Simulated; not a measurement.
# H4In4Co4, PBE: a self-consistent calculation at fixed positions

Program: an electronic-structure code (development build), plane waves with its own PAW datasets. The cell is a known structure type with other elements put in, then strained and with its atoms displaced. It was generated, and needn't be a real material.

## Input

Lengths are in Å, energies in eV and positions fractional. Keys for the starting density, mixing and convergence are left out.

```yaml
crystal:
  lattice:
    - [6.455947, -0.026094, 0.005059]
    - [-0.01471, 3.66946, -0.002805]
    - [0.005832, -0.005737, 7.457071]
  atoms:
    - { symbol: H, position: [0.77297, 0.236584, 0.588396] }
    - { symbol: H, position: [0.73643, 0.744071, 0.085346] }
    - { symbol: H, position: [0.274488, 0.264262, 0.920884] }
    - { symbol: H, position: [0.238272, 0.751596, 0.413976] }
    - { symbol: In, position: [0.027497, 0.264279, 0.178654] }
    - { symbol: In, position: [0.473229, 0.750453, 0.680448] }
    - { symbol: In, position: [0.529411, 0.266704, 0.330377] }
    - { symbol: In, position: [0.982212, 0.785545, 0.822151] }
    - { symbol: Co, position: [0.137708, 0.234365, 0.569896] }
    - { symbol: Co, position: [0.347846, 0.74924, 0.069785] }
    - { symbol: Co, position: [0.649741, 0.251166, 0.930886] }
    - { symbol: Co, position: [0.857581, 0.749744, 0.432832] }
kpoints:
  mp_grid: { grid: [3, 5, 3], shift: [0.0, 0.0, 0.0] }
magnetization:
  spin_polarized: false
scf:
  occupations: { method: fermi_dirac }
  lower_state_search: "off"
hamiltonian:
  pseudopotentials: { kind: paw }
  xc: pbe
basis:
  ecutwfc: 420
```

## Result

- Free energy: -42951.2372 eV per cell, -3579.2698 eV per atom (its zero depends on the PAW datasets)
- Energy extrapolated to zero smearing: -42951.0092 eV per cell
- Valence electrons: 124
- k-points at the start of the run: 23
- Spin: not polarised

Electrons near each atom are the smooth valence density's integral over a sphere (radii in Å: H 0.66, In 1.40, Co 1.39). The spheres may overlap, only waves up to 11 Å⁻¹ are summed, and the values aren't ionic charges.

| Atom | Electrons |
|---|---|
| H 1 | 0.50 |
| H 2 | 0.50 |
| H 3 | 0.50 |
| H 4 | 0.50 |
| In 5 | 11.36 |
| In 6 | 11.36 |
| In 7 | 11.36 |
| In 8 | 11.39 |
| Co 9 | 16.25 |
| Co 10 | 16.22 |
| Co 11 | 16.20 |
| Co 12 | 16.24 |

Long-wave Fourier components of the smooth valence density, as its integral over the cell times exp(-iG·r), in electrons:

| h k l | d, Å | Re | Im |
|---|---|---|---|
| 0 0 1 | 7.457 | -0.46 | 0.51 |
| 1 0 0 | 6.456 | 1.81 | -0.34 |
| 1 0 1 | 4.885 | -15.7 | -0.92 |
| 1 0 -1 | 4.877 | -15.5 | -0.86 |
| 0 0 2 | 3.728 | 15.8 | 0.34 |
| 0 1 0 | 3.669 | 1.41 | -0.05 |
| 0 1 -1 | 3.294 | 4.81 | -3.38 |
| 0 1 1 | 3.290 | -5.94 | 3.86 |
| 1 0 2 | 3.231 | -32.8 | -0.36 |
| 2 0 0 | 3.228 | 14.5 | -1.30 |
| 1 0 -2 | 3.227 | 33.7 | 1.83 |
| 1 -1 0 | 3.201 | 1.10 | -0.52 |
| 1 1 0 | 3.179 | 4.47 | -1.03 |
| 2 0 1 | 2.964 | 8.47 | 0.79 |

This state isn't known to be the ground state.
